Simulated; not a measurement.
# TeCe2O2, PBE: a self-consistent calculation at fixed positions

Program: an electronic-structure code (development build), plane waves with its own PAW datasets. The cell matches entry 1522146 of the Crystallography Open Database, at 1.010 times its volume per atom.

## Input

Lengths are in Å, energies in eV and positions fractional. Keys for the starting density, mixing and convergence are left out.

```yaml
crystal:
  lattice:
    - [0.0, 4.095437, 0.0]
    - [4.095437, 0.0, 0.0]
    - [2.047718, 2.047718, -6.495286]
  atoms:
    - { symbol: Te, position: [0.0, 0.0, 0.0] }
    - { symbol: Ce, position: [0.34138, 0.34138, 0.31724] }
    - { symbol: Ce, position: [0.65862, 0.65862, 0.68276] }
    - { symbol: O, position: [0.25, 0.75, 0.5] }
    - { symbol: O, position: [0.75, 0.25, 0.5] }
kpoints:
  mp_grid: { grid: [5, 5, 3], shift: [0.0, 0.0, 0.5] }
magnetization:
  spin_polarized: false
scf:
  occupations: { method: fermi_dirac }
  lower_state_search: "off"
hamiltonian:
  pseudopotentials: { kind: paw }
  xc: pbe
basis:
  ecutwfc: 420
```

## Result

- Free energy: -21275.2190 eV per cell, -4255.0438 eV per atom (its zero depends on the PAW datasets)
- Energy extrapolated to zero smearing: -21274.9424 eV per cell
- Valence electrons: 52
- k-points at the start of the run: 24
- Spin: not polarised

Electrons near each atom are the smooth valence density's integral over a sphere (radii in Å: Te 1.40, Ce 1.40, O 0.95). The spheres may overlap, only waves up to 11 Å⁻¹ are summed, and the values aren't ionic charges.

| Atom | Electrons |
|---|---|
| Te 1 | 14.17 |
| Ce 2 | 9.36 |
| Ce 3 | 9.36 |
| O 4 | 5.69 |
| O 5 | 5.69 |

Long-wave Fourier components of the smooth valence density, as its integral over the cell times exp(-iG·r), in electrons:

| h k l | d, Å | Re | Im |
|---|---|---|---|
| 0 0 1 | 6.495 | -5.06 | 0.00 |
| 0 1 0 | 3.906 | 4.39 | 0.00 |
| 0 1 1 | 3.906 | 4.39 | 0.00 |
| 1 0 0 | 3.906 | 4.39 | 0.00 |
| 1 0 1 | 3.906 | 4.39 | 0.00 |
| 0 0 2 | 3.248 | 12.7 | 0.00 |
| 0 1 2 | 2.975 | 18.4 | 0.00 |
| 0 1 -1 | 2.975 | 18.4 | 0.00 |
| 1 0 2 | 2.975 | 18.4 | 0.00 |
| 1 0 -1 | 2.975 | 18.4 | 0.00 |
| 1 1 1 | 2.896 | 8.90 | 0.00 |
| 1 -1 0 | 2.896 | 8.90 | 0.00 |
| 1 1 0 | 2.645 | 13.6 | 0.00 |
| 1 1 2 | 2.645 | 13.6 | 0.00 |

This state isn't known to be the ground state.
